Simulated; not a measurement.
# Ge8Mo4, r2SCAN: a self-consistent calculation at fixed positions

Program: an electronic-structure code (development build), plane waves with its own PAW datasets. The cell is a slab in vacuum. It was generated, and needn't be a real material.

## Input

Lengths are in Å, energies in eV and positions fractional. Keys for the starting density, mixing and convergence are left out.

```yaml
crystal:
  lattice:
    - [6.5553, 0.0, 0.0]
    - [0.06494, -8.711294, 0.0]
    - [0.0, 0.0, 19.05815938]
  atoms:
    - { symbol: Ge, position: [0.854215, 0.039159, 0.45969336] }
    - { symbol: Ge, position: [0.614338, 0.530828, 0.5539968] }
    - { symbol: Ge, position: [0.391372, 0.475351, 0.4460032] }
    - { symbol: Ge, position: [0.123358, 0.935336, 0.55247235] }
    - { symbol: Mo, position: [0.240629, 0.15954, 0.45192873] }
    - { symbol: Mo, position: [0.254919, 0.667933, 0.54537406] }
    - { symbol: Mo, position: [0.727413, 0.329752, 0.45332772] }
    - { symbol: Mo, position: [0.736514, 0.819388, 0.542645] }
    - { symbol: Ge, position: [0.93519, 0.632982, 0.44820374] }
    - { symbol: Ge, position: [0.553814, 0.126285, 0.5479588] }
    - { symbol: Ge, position: [0.453463, 0.865571, 0.45425409] }
    - { symbol: Ge, position: [0.050074, 0.365887, 0.55032837] }
kpoints:
  mp_grid: { grid: [3, 2, 1], shift: [0.5, 0.0, 0.0] }
magnetization:
  spin_polarized: false
scf:
  occupations: { method: methfessel_paxton, width: 0.0505 }
  lower_state_search: "off"
hamiltonian:
  pseudopotentials: { kind: paw }
  xc: r2scan
efield:
  axis: 3
  dipole_correction: true
basis:
  ecutwfc: 500
```

## Result

- Free energy: -54279.7862 eV per cell, -4523.3155 eV per atom (its zero depends on the PAW datasets)
- Energy extrapolated to zero smearing: -54279.7870 eV per cell
- Valence electrons: 168
- k-points at the start of the run: 4
- Spin: not polarised

Electrons near each atom are the smooth valence density's integral over a sphere (radii in Å: Ge 1.40, Mo 1.40). The spheres may overlap, only waves up to 11 Å⁻¹ are summed, and the values aren't ionic charges.

| Atom | Electrons |
|---|---|
| Ge 1 | 12.96 |
| Ge 2 | 12.93 |
| Ge 3 | 12.91 |
| Ge 4 | 12.91 |
| Mo 5 | 12.22 |
| Mo 6 | 12.45 |
| Mo 7 | 12.40 |
| Mo 8 | 12.48 |
| Ge 9 | 12.64 |
| Ge 10 | 12.72 |
| Ge 11 | 12.80 |
| Ge 12 | 12.60 |

Long-wave Fourier components of the smooth valence density, as its integral over the cell times exp(-iG·r), in electrons:

| h k l | d, Å | Re | Im |
|---|---|---|---|
| 0 0 1 | 19.058 | -158 | 0.53 |
| 0 0 2 | 9.529 | 131 | -0.90 |
| 0 1 0 | 8.711 | -0.85 | 3.67 |
| 0 1 1 | 7.923 | -4.46 | -3.01 |
| 0 1 -1 | 7.923 | 5.03 | -4.01 |
| 1 0 0 | 6.555 | -5.47 | 3.06 |
| 0 1 2 | 6.429 | 9.79 | 2.28 |
| 0 1 -2 | 6.429 | -7.30 | 3.84 |
| 0 0 3 | 6.353 | -91.7 | 1.00 |
| 1 0 1 | 6.199 | 5.71 | -2.24 |
| 1 0 -1 | 6.199 | 4.52 | -4.05 |
| 1 0 2 | 5.401 | -5.31 | 1.74 |
| 1 0 -2 | 5.401 | -2.94 | 4.99 |
| 1 1 0 | 5.257 | 5.43 | 0.05 |

This state isn't known to be the ground state.
